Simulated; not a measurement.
# IAs4O6K, r2SCAN: a self-consistent calculation at fixed positions

Program: an electronic-structure code (development build), plane waves with its own PAW datasets. The cell is strained, with displaced atoms. It was generated, and needn't be a real material.

## Input

Lengths are in Å, energies in eV and positions fractional. Keys for the starting density, mixing and convergence are left out.

```yaml
crystal:
  lattice:
    - [2.631252, 4.522849, -0.097415]
    - [-2.593749, 4.501196, 0.053686]
    - [-0.262344, -0.043834, 8.582214]
  atoms:
    - { symbol: I, position: [0.960955, 0.024665, 0.013338] }
    - { symbol: As, position: [0.350632, 0.376134, 0.20285] }
    - { symbol: As, position: [0.673417, 0.680199, 0.230121] }
    - { symbol: As, position: [0.371182, 0.311631, 0.787775] }
    - { symbol: As, position: [0.670932, 0.685334, 0.781164] }
    - { symbol: O, position: [0.50705, 0.521278, 0.314177] }
    - { symbol: O, position: [0.472412, 0.020934, 0.321803] }
    - { symbol: O, position: [0.020341, 0.456868, 0.305971] }
    - { symbol: O, position: [0.990052, 0.469612, 0.672641] }
    - { symbol: O, position: [0.481155, 0.9759, 0.683697] }
    - { symbol: O, position: [0.571023, 0.461376, 0.689511] }
    - { symbol: K, position: [0.983695, 0.009249, 0.5148] }
kpoints:
  mp_grid: { grid: [4, 4, 2], shift: [0.5, 0.5, 0.0] }
magnetization:
  spin_polarized: false
scf:
  occupations: { method: gaussian, width: 0.0117 }
  lower_state_search: "off"
hamiltonian:
  pseudopotentials: { kind: paw }
  xc: r2scan
basis:
  ecutwfc: 500
```

## Result

- Free energy: -31936.8113 eV per cell, -2661.4009 eV per atom (its zero depends on the PAW datasets)
- Energy extrapolated to zero smearing: -31936.8113 eV per cell
- Valence electrons: 122
- k-points at the start of the run: 16
- Spin: not polarised

Electrons near each atom are the smooth valence density's integral over a sphere (radii in Å: I 1.40, As 1.40, O 0.95, K 1.40). The spheres may overlap, only waves up to 11 Å⁻¹ are summed, and the values aren't ionic charges.

| Atom | Electrons |
|---|---|
| I 1 | 15.15 |
| As 2 | 15.28 |
| As 3 | 16.10 |
| As 4 | 14.73 |
| As 5 | 16.54 |
| O 6 | 6.08 |
| O 7 | 5.80 |
| O 8 | 5.90 |
| O 9 | 5.76 |
| O 10 | 6.10 |
| O 11 | 5.92 |
| K 12 | 7.82 |

Long-wave Fourier components of the smooth valence density, as the integral over the cell of the density times exp(-iG·r), in electrons:

| h k l | d, Å | Re | Im |
|---|---|---|---|
| 0 0 1 | 8.571 | 5.58 | -0.73 |
| 1 0 0 | 4.532 | -17.3 | 7.48 |
| 1 1 0 | 4.512 | -12.3 | -0.55 |
| 0 1 0 | 4.502 | -13.6 | -2.92 |
| 0 0 2 | 4.285 | -44.2 | -3.53 |
| 1 0 -1 | 4.104 | 7.44 | 2.50 |
| 0 1 1 | 4.064 | 7.23 | 1.91 |
| 1 1 -1 | 4.008 | 4.47 | 8.91 |
| 1 1 1 | 3.977 | 8.77 | 2.99 |
| 1 0 1 | 3.917 | 0.50 | -0.68 |
| 0 1 -1 | 3.911 | 2.10 | -5.45 |
| 1 0 -2 | 3.205 | 41.6 | 3.67 |
| 0 1 2 | 3.179 | 37.9 | -3.42 |
| 1 1 -2 | 3.122 | 36.1 | 7.39 |

This state isn't known to be the ground state.
